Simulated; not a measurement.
# CdNi3NZnAgF3, r2SCAN: a self-consistent calculation at fixed positions

Program: an electronic-structure code (development build), plane waves with its own PAW datasets. The cell is a stack of two films. It was generated, and needn't be a real material.

## Input

Lengths are in Å, energies in eV and positions fractional. Keys for the starting density, mixing and convergence are left out.

```yaml
crystal:
  lattice:
    - [3.695626, 0.088428, 0.056595]
    - [-0.088428, -3.832858, -0.0596]
    - [0.126909, 0.133646, 8.810148]
  atoms:
    - { symbol: Cd, position: [0.59131, 0.709669, 0.323333] }
    - { symbol: Ni, position: [0.082845, 0.226978, 0.329341], spin: 2.0 }
    - { symbol: Ni, position: [0.072038, 0.721361, 0.129231], spin: 2.0 }
    - { symbol: Ni, position: [0.569756, 0.230978, 0.117116], spin: 2.0 }
    - { symbol: "N", position: [0.109266, 0.275753, 0.095952] }
    - { symbol: Zn, position: [0.452593, 0.626856, 0.619432] }
    - { symbol: Ag, position: [0.898943, 0.144227, 0.845228] }
    - { symbol: F, position: [0.385544, 0.17487, 0.627088] }
    - { symbol: F, position: [0.893545, 0.63328, 0.610105] }
    - { symbol: F, position: [0.350969, 0.589763, 0.824653] }
kpoints:
  mp_grid: { grid: [5, 5, 2], shift: [0.0, 0.0, 0.5] }
magnetization:
  spin_polarized: true
scf:
  occupations: { method: fermi_dirac, width: 0.0144 }
hamiltonian:
  pseudopotentials: { kind: paw }
  xc: r2scan
basis:
  ecutwfc: 500
```

## Result

- Free energy: -39544.5479 eV per cell, -3954.4548 eV per atom (its zero depends on the PAW datasets)
- Energy extrapolated to zero smearing: -39544.5473 eV per cell
- Valence electrons: 131
- k-points at the start of the run: 25
- Spin: collinear
- Total spin moment of the cell: about 1.1 μB

Electrons near each atom are the smooth valence density's integral over a sphere (radii in Å: Cd 1.40, Ni 1.38, N 1.02, Zn 1.40, Ag 1.40, F 0.96). The spheres may overlap, only waves up to 11 Å⁻¹ are summed, and the values aren't ionic charges. The spin moments are the program's own, from other spheres that don't overlap.

| Atom | Electrons | Spin moment, μB |
|---|---|---|
| Cd 1 | 19.05 | 0.00 |
| Ni 2 | 17.62 | 0.04 |
| Ni 3 | 18.26 | 0.41 |
| Ni 4 | 18.35 | 0.42 |
| N 5 | 5.10 | 0.14 |
| Zn 6 | 13.36 | 0.00 |
| Ag 7 | 17.84 | 0.01 |
| F 8 | 6.82 | 0.00 |
| F 9 | 6.88 | 0.00 |
| F 10 | 6.75 | 0.00 |

Long-wave Fourier components of the smooth valence density, as its integral over the cell times exp(-iG·r), in electrons:

| h k l | d, Å | Re | Im |
|---|---|---|---|
| 0 0 1 | 8.804 | 6.91 | -21.1 |
| 0 0 2 | 4.402 | -24.0 | -11.6 |
| 0 1 0 | 3.828 | -7.23 | -6.29 |
| 1 0 0 | 3.692 | 2.25 | -1.03 |
| 0 1 -1 | 3.550 | 6.40 | -13.0 |
| 0 1 1 | 3.473 | 9.55 | -12.2 |
| 1 0 1 | 3.440 | 10.2 | 0.26 |
| 1 0 -1 | 3.370 | 12.7 | 4.76 |
| 0 0 3 | 2.935 | 1.81 | -2.09 |
| 0 1 -2 | 2.932 | -9.91 | -11.1 |
| 1 0 2 | 2.869 | -10.1 | 13.0 |
| 0 1 2 | 2.847 | 9.45 | 9.93 |
| 1 0 -2 | 2.789 | 5.81 | -12.9 |
| 1 -1 0 | 2.721 | 9.52 | 13.6 |

This state isn't known to be the ground state.
